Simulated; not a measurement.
# Fe2O2Cl2, PBEsol: a self-consistent calculation at fixed positions

Program: an electronic-structure code (development build), plane waves with its own PAW datasets. The cell is strained, with displaced atoms. It was generated, and needn't be a real material.

## Input

Lengths are in Å, energies in eV and positions fractional. Keys for the starting density, mixing and convergence are left out.

```yaml
crystal:
  lattice:
    - [3.819065, 0.004234, 0.046332]
    - [0.008976, 8.144134, 0.016968]
    - [0.040772, 0.007043, 3.370234]
  atoms:
    - { symbol: Fe, position: [0.962879, 0.132174, 0.493901] }
    - { symbol: Fe, position: [0.498364, 0.900817, 0.040018] }
    - { symbol: O, position: [0.937149, 0.924002, 0.037077] }
    - { symbol: O, position: [0.573882, 0.046902, 0.557199] }
    - { symbol: Cl, position: [0.010636, 0.283617, 0.952868] }
    - { symbol: Cl, position: [0.515904, 0.678847, 0.462371] }
kpoints:
  mp_grid: { grid: [5, 3, 5], shift: [0.5, 0.5, 0.5] }
magnetization:
  spin_polarized: false
scf:
  occupations: { method: fermi_dirac }
  lower_state_search: "off"
hamiltonian:
  pseudopotentials: { kind: paw }
  xc: pbesol
basis:
  ecutwfc: 420
```

## Result

- Free energy: -12138.5026 eV per cell, -2023.0838 eV per atom (its zero depends on the PAW datasets)
- Energy extrapolated to zero smearing: -12138.3682 eV per cell
- Valence electrons: 58
- k-points at the start of the run: 38
- Spin: not polarised

Electrons near each atom are the smooth valence density's integral over a sphere (radii in Å: Fe 1.40, O 0.95, Cl 1.28). The spheres may overlap, only waves up to 11 Å⁻¹ are summed, and the values aren't ionic charges.

| Atom | Electrons |
|---|---|
| Fe 1 | 16.82 |
| Fe 2 | 16.31 |
| O 3 | 5.61 |
| O 4 | 5.69 |
| Cl 5 | 6.42 |
| Cl 6 | 6.12 |

Long-wave Fourier components of the smooth valence density, as its integral over the cell times exp(-iG·r), in electrons:

| h k l | d, Å | Re | Im |
|---|---|---|---|
| 0 1 0 | 8.144 | 28.9 | -1.75 |
| 0 2 0 | 4.072 | 2.68 | -1.20 |
| 1 0 0 | 3.818 | -0.10 | 7.16 |
| 1 1 0 | 3.460 | 0.21 | -14.9 |
| 1 -1 0 | 3.454 | -2.44 | 25.6 |
| 0 0 1 | 3.369 | -0.33 | -2.64 |
| 0 1 1 | 3.118 | 6.09 | 9.74 |
| 0 1 -1 | 3.109 | -2.20 | 13.5 |
| 1 2 0 | 2.788 | -3.59 | -9.87 |
| 1 -2 0 | 2.782 | -8.80 | 14.2 |
| 0 3 0 | 2.715 | -3.94 | 6.32 |
| 0 2 1 | 2.601 | 5.37 | 27.6 |
| 0 2 -1 | 2.591 | -0.16 | 28.5 |
| 1 0 1 | 2.557 | -8.19 | -1.53 |

This state isn't known to be the ground state.
